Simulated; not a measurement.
# Mg4Pt2Si2, a composed functional: a self-consistent calculation at fixed positions

Program: an electronic-structure code (development build), plane waves with its own PAW datasets. The cell is a slab in vacuum. It was generated, and needn't be a real material.

## Input

Lengths are in Å, energies in eV and positions fractional. Keys for the starting density, mixing and convergence are left out.

```yaml
crystal:
  lattice:
    - [4.30168, 0.0, 0.0]
    - [-0.011985, -8.598709, 0.0]
    - [0.0, 0.0, 11.005765]
  atoms:
    - { symbol: Mg, position: [0.242813, 0.565917, 0.280351] }
    - { symbol: Mg, position: [0.261001, 0.087359, 0.06082] }
    - { symbol: Mg, position: [0.259085, 0.917243, 0.27501] }
    - { symbol: Mg, position: [0.250274, 0.416454, 0.052261] }
    - { symbol: Pt, position: [0.265162, 0.230191, 0.279932] }
    - { symbol: Pt, position: [0.245988, 0.737198, 0.058734] }
    - { symbol: Si, position: [0.745473, 0.251457, 0.163546] }
    - { symbol: Si, position: [0.767199, 0.73982, 0.168962] }
kpoints:
  mp_grid: { grid: [4, 2, 1], shift: [0.0, 0.0, 0.0] }
magnetization:
  spin_polarized: false
scf:
  occupations: { method: fermi_dirac }
  lower_state_search: "off"
hamiltonian:
  pseudopotentials: { kind: paw }
  xc: { exchange: rpw86, correlation: none }
basis:
  ecutwfc: 420
```

## Result

- Free energy: -33894.3743 eV per cell, -4236.7968 eV per atom (its zero depends on the PAW datasets)
- Energy extrapolated to zero smearing: -33894.2972 eV per cell
- Valence electrons: 84
- k-points at the start of the run: 6
- Spin: not polarised

Electrons near each atom are the smooth valence density's integral over a sphere (radii in Å: Mg 1.40, Pt 1.40, Si 1.40). The spheres may overlap, only waves up to 11 Å⁻¹ are summed, and the values aren't ionic charges.

| Atom | Electrons |
|---|---|
| Mg 1 | 8.85 |
| Mg 2 | 8.91 |
| Mg 3 | 8.91 |
| Mg 4 | 8.89 |
| Pt 5 | 16.91 |
| Pt 6 | 16.91 |
| Si 7 | 3.23 |
| Si 8 | 3.25 |

Long-wave Fourier components of the smooth valence density, as its integral over the cell times exp(-iG·r), in electrons:

| h k l | d, Å | Re | Im |
|---|---|---|---|
| 0 0 1 | 11.006 | 31.2 | -55.1 |
| 0 1 0 | 8.599 | -0.06 | -1.10 |
| 0 1 1 | 6.776 | -6.82 | 6.71 |
| 0 1 -1 | 6.776 | 3.56 | 9.29 |
| 0 0 2 | 5.503 | -8.87 | -15.0 |
| 0 1 2 | 4.635 | 3.91 | 10.8 |
| 0 1 -2 | 4.635 | -9.55 | 9.78 |
| 1 0 0 | 4.302 | -1.46 | -55.7 |
| 0 2 0 | 4.299 | -14.5 | -5.14 |
| 1 0 1 | 4.006 | -35.6 | -18.9 |
| 1 0 -1 | 4.006 | 35.8 | -21.5 |
| 0 2 1 | 4.005 | -10.1 | 7.64 |
| 0 2 -1 | 4.005 | -2.85 | -10.6 |
| 1 -1 0 | 3.849 | -0.50 | -2.31 |

This state isn't known to be the ground state.
